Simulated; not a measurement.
# TbS2Rb, r2SCAN0: a self-consistent calculation at fixed positions

Program: an electronic-structure code (development build), plane waves with its own PAW datasets. The cell is strained, with displaced atoms. It was generated, and needn't be a real material.

## Input

Lengths are in Å, energies in eV and positions fractional. Keys for the starting density, mixing and convergence are left out.

```yaml
crystal:
  lattice:
    - [2.028008, 3.516908, -0.035274]
    - [-2.130363, 3.576002, -0.020998]
    - [-2.122923, 1.150981, 7.447065]
  atoms:
    - { symbol: Tb, position: [0.474573, 0.990295, 0.507667], spin: 6.0 }
    - { symbol: S, position: [0.25769, 0.547929, 0.661777] }
    - { symbol: S, position: [0.787423, 0.460975, 0.319235] }
    - { symbol: Rb, position: [0.070456, 0.924229, 0.010194] }
kpoints:
  mp_grid: { grid: [5, 5, 3], shift: [0, 0, 0] }
magnetization:
  spin_polarized: true
scf:
  occupations: { method: fermi_dirac }
hamiltonian:
  pseudopotentials: { kind: paw }
  xc: r2scan0
basis:
  ecutwfc: 500
```

## Result

- Free energy: -15051.4405 eV per cell, -3762.8601 eV per atom (its zero depends on the PAW datasets)
- Energy extrapolated to zero smearing: -15051.4405 eV per cell
- Valence electrons: 40
- k-points at the start of the run: 38
- Spin: collinear
- Total spin moment of the cell: about 6.0 μB

Electrons near each atom are the smooth valence density's integral over a sphere (radii in Å: Tb 1.40, S 1.32, Rb 1.40). The spheres may overlap, only waves up to 11 Å⁻¹ are summed, and the values aren't ionic charges. The spin moments are the program's own, from other spheres that don't overlap.

| Atom | Electrons | Spin moment, μB |
|---|---|---|
| Tb 1 | 16.73 | 5.97 |
| S 2 | 5.53 | -0.03 |
| S 3 | 5.46 | -0.03 |
| Rb 4 | 7.47 | 0.00 |

Long-wave Fourier components of the smooth valence density, as its integral over the cell times exp(-iG·r), in electrons:

| h k l | d, Å | Re | Im |
|---|---|---|---|
| 0 0 1 | 7.448 | -14.5 | -0.02 |
| 0 0 2 | 3.724 | 14.3 | -2.43 |
| 0 1 1 | 3.584 | -6.68 | 1.92 |
| 1 1 0 | 3.510 | -6.19 | -2.85 |
| 1 0 0 | 3.490 | -7.40 | -4.25 |
| 0 1 0 | 3.456 | 10.5 | 3.20 |
| 1 0 -1 | 3.390 | 10.8 | 2.04 |
| 1 1 1 | 3.363 | 10.9 | 2.72 |
| 0 1 2 | 3.042 | 19.8 | 1.44 |
| 1 1 -1 | 3.015 | 19.5 | 2.45 |
| 1 0 1 | 2.972 | 19.4 | -1.10 |
| 0 1 -1 | 2.821 | -4.25 | 0.48 |
| 1 0 -2 | 2.796 | -3.38 | -4.93 |
| 1 1 2 | 2.756 | -3.68 | -1.88 |

This state isn't known to be the ground state. A hybrid can settle in a wrong state on a partly filled d or f shell, so these values are doubtful.
